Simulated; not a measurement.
# SmIn3, PBE: a self-consistent calculation at fixed positions

Program: an electronic-structure code (development build), plane waves with its own PAW datasets. The cell is strained, with displaced atoms. It was generated, and needn't be a real material.

## Input

Lengths are in Å, energies in eV and positions fractional. Keys for the starting density, mixing and convergence are left out.

```yaml
crystal:
  lattice:
    - [4.45287, -0.032928, -0.065618]
    - [-0.032928, 4.691193, 0.045444]
    - [-0.065618, 0.045444, 4.485388]
  atoms:
    - { symbol: Sm, position: [0.994246, 0.94401, 0.96926] }
    - { symbol: In, position: [0.963219, 0.430941, 0.471443] }
    - { symbol: In, position: [0.516902, 0.982042, 0.577985] }
    - { symbol: In, position: [0.461308, 0.468233, 0.943653] }
kpoints:
  mp_grid: { grid: [4, 4, 4], shift: [0.5, 0.5, 0.5] }
magnetization:
  spin_polarized: false
scf:
  occupations: { method: fermi_dirac }
  lower_state_search: "off"
hamiltonian:
  pseudopotentials: { kind: paw }
  xc: pbe
basis:
  ecutwfc: 420
```

## Result

- Free energy: -25034.3101 eV per cell, -6258.5775 eV per atom (its zero depends on the PAW datasets)
- Energy extrapolated to zero smearing: -25033.9504 eV per cell
- Valence electrons: 55
- k-points at the start of the run: 32
- Spin: not polarised

Electrons near each atom are the smooth valence density's integral over a sphere (radii in Å: Sm 1.40, In 1.40). The spheres may overlap, only waves up to 11 Å⁻¹ are summed, and the values aren't ionic charges.

| Atom | Electrons |
|---|---|
| Sm 1 | 13.88 |
| In 2 | 11.54 |
| In 3 | 11.67 |
| In 4 | 11.58 |

Long-wave Fourier components of the smooth valence density, as its integral over the cell times exp(-iG·r), in electrons:

| h k l | d, Å | Re | Im |
|---|---|---|---|
| 0 1 0 | 4.690 | 2.28 | -0.96 |
| 0 0 1 | 4.483 | 2.34 | 8.62 |
| 1 0 0 | 4.451 | 1.93 | 1.36 |
| 0 1 1 | 3.273 | 0.13 | 8.30 |
| 1 -1 0 | 3.251 | 1.09 | 0.88 |
| 0 1 -1 | 3.210 | 2.29 | 0.09 |
| 1 1 0 | 3.206 | 1.42 | 1.91 |
| 1 0 -1 | 3.206 | 0.51 | 2.00 |
| 1 0 1 | 3.114 | 1.49 | -9.83 |
| 1 -1 -1 | 2.677 | 25.9 | -6.49 |
| 1 1 -1 | 2.618 | 25.5 | 8.25 |
| 1 1 1 | 2.599 | 20.8 | 10.6 |
| 1 -1 1 | 2.590 | 24.7 | -2.76 |
| 0 2 0 | 2.345 | 19.8 | 12.2 |

This state isn't known to be the ground state.
